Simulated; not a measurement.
# Pd2H6Eu2, RPBE: a self-consistent calculation at fixed positions

Program: an electronic-structure code (development build), plane waves with its own PAW datasets. The cell is strained, with displaced atoms. It was generated, and needn't be a real material.

## Input

Lengths are in Å, energies in eV and positions fractional. Keys for the starting density, mixing and convergence are left out.

```yaml
crystal:
  lattice:
    - [3.915397, 0.046818, -3.9659]
    - [0.023217, 3.838386, -0.023601]
    - [3.881156, -0.000384, 3.931659]
  atoms:
    - { symbol: Pd, position: [0.989062, 0.997034, 0.964593] }
    - { symbol: Pd, position: [0.519039, 0.984372, 0.507496] }
    - { symbol: H, position: [0.270058, 0.968844, 0.264868] }
    - { symbol: H, position: [0.755465, 0.972597, 0.7397] }
    - { symbol: H, position: [0.997145, 0.513026, 0.011961] }
    - { symbol: H, position: [0.503885, 0.492672, 0.488244] }
    - { symbol: H, position: [0.260395, 0.970589, 0.731959] }
    - { symbol: H, position: [0.748289, 0.007587, 0.266293] }
    - { symbol: Eu, position: [0.969708, 0.479963, 0.492466] }
    - { symbol: Eu, position: [0.485313, 0.503729, 0.977727] }
kpoints:
  mp_grid: { grid: [3, 5, 3], shift: [0.0, 0.5, 0.0] }
magnetization:
  spin_polarized: false
scf:
  occupations: { method: cold, width: 0.2493 }
  lower_state_search: "off"
hamiltonian:
  pseudopotentials: { kind: paw }
  xc: rpbe
total_charge: 1
basis:
  ecutwfc: 420
```

## Result

- Free energy: -31614.0849 eV per cell, -3161.4085 eV per atom (its zero depends on the PAW datasets)
- Energy extrapolated to zero smearing: -31613.9368 eV per cell
- Valence electrons: 75
- k-points at the start of the run: 23
- Spin: not polarised

Electrons near each atom are the smooth valence density's integral over a sphere (radii in Å: Pd 1.40, H 0.66, Eu 1.40). The spheres may overlap, only waves up to 11 Å⁻¹ are summed, and the values aren't ionic charges.

| Atom | Electrons |
|---|---|
| Pd 1 | 17.26 |
| Pd 2 | 17.37 |
| H 3 | 0.59 |
| H 4 | 0.66 |
| H 5 | 0.62 |
| H 6 | 0.62 |
| H 7 | 0.61 |
| H 8 | 0.61 |
| Eu 9 | 14.57 |
| Eu 10 | 14.56 |

Long-wave Fourier components of the smooth valence density, as its integral over the cell times exp(-iG·r), in electrons:

| h k l | d, Å | Re | Im |
|---|---|---|---|
| 1 0 0 | 5.572 | -0.24 | 4.37 |
| 0 0 1 | 5.524 | -0.81 | 5.36 |
| 1 0 -1 | 3.948 | 5.79 | -4.35 |
| 1 0 1 | 3.898 | 5.72 | -3.70 |
| 0 1 0 | 3.838 | 5.79 | 0.85 |
| 1 1 0 | 3.186 | 0.54 | -1.09 |
| 0 1 1 | 3.152 | -0.81 | 2.98 |
| 0 1 -1 | 3.152 | -0.12 | -1.80 |
| 1 -1 0 | 3.136 | -0.06 | 3.63 |
| 2 0 0 | 2.786 | 37.3 | 4.18 |
| 1 1 -1 | 2.769 | 37.8 | 0.68 |
| 0 0 2 | 2.762 | 36.7 | 7.00 |
| 1 1 1 | 2.751 | 36.8 | 7.54 |
| 1 -1 -1 | 2.736 | 37.6 | -3.95 |

A later search on this cell and these settings reached a state 1.6 meV per atom lower, so the state above isn't the ground state.
